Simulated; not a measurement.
# CNH3, B3LYP: a self-consistent calculation at fixed positions

Program: an electronic-structure code (development build), plane waves with its own PAW datasets. The system is an isolated atom, molecule or cluster in a periodic box.

## Input

Lengths are in Å, energies in eV and positions fractional. Keys for the starting density, mixing and convergence are left out.

```yaml
crystal:
  lattice:
    - [10.694064, 0.0, 0.0]
    - [0.0, 9.611192, 0.0]
    - [0.0, 0.0, 10.413441]
  atoms:
    - { symbol: C, position: [0.460393278, 0.508330134, 0.493584481] }
    - { symbol: "N", position: [0.582752417, 0.489624469, 0.511099831] }
    - { symbol: H, position: [0.435275963, 0.563430391, 0.402936408] }
    - { symbol: H, position: [0.392362948, 0.466750286, 0.547311127] }
    - { symbol: H, position: [0.607637052, 0.436569609, 0.597063592] }
kpoints:
  mp_grid: { grid: [1, 1, 1], shift: [0, 0, 0] }
magnetization:
  spin_polarized: false
scf:
  occupations: { method: cold, width: 0.099 }
hamiltonian:
  pseudopotentials: { kind: paw }
  xc: b3lyp
basis:
  ecutwfc: 420
```

## Result

- Free energy: -685.2720 eV per cell, -137.0544 eV per atom (its zero depends on the PAW datasets)
- Valence electrons: 12
- k-points at the start of the run: 1
- Spin: not polarised

Electrons near each atom are the smooth valence density's integral over a sphere (radii in Å: C 1.06, N 1.02, H 0.66). The spheres may overlap, only waves up to 11 Å⁻¹ are summed, and the values aren't ionic charges.

| Atom | Electrons |
|---|---|
| C 1 | 4.64 |
| N 2 | 5.20 |
| H 3 | 0.85 |
| H 4 | 1.00 |
| H 5 | 0.89 |

Long-wave Fourier components of the smooth valence density, as its integral over the cell times exp(-iG·r), in electrons:

| h k l | d, Å | Re | Im |
|---|---|---|---|
| 1 0 0 | 10.694 | -10.3 | 1.26 |
| 0 0 1 | 10.413 | -11.2 | 0.36 |
| 0 1 0 | 9.611 | -11.3 | -0.25 |
| 1 0 1 | 7.461 | 9.08 | -1.43 |
| 1 0 -1 | 7.461 | 10.0 | -0.98 |
| 1 1 0 | 7.148 | 10.0 | -1.05 |
| 1 -1 0 | 7.148 | 9.25 | -1.34 |
| 0 1 1 | 7.063 | 10.9 | -0.11 |
| 0 1 -1 | 7.063 | 10.1 | 0.58 |
| 1 1 1 | 5.894 | -9.23 | 1.22 |
| 1 1 -1 | 5.894 | -9.40 | 0.78 |
| 1 -1 1 | 5.894 | -7.90 | 1.51 |
| 1 -1 -1 | 5.894 | -9.43 | 1.08 |
| 2 0 0 | 5.347 | 6.06 | -1.73 |

This state isn't known to be the ground state.
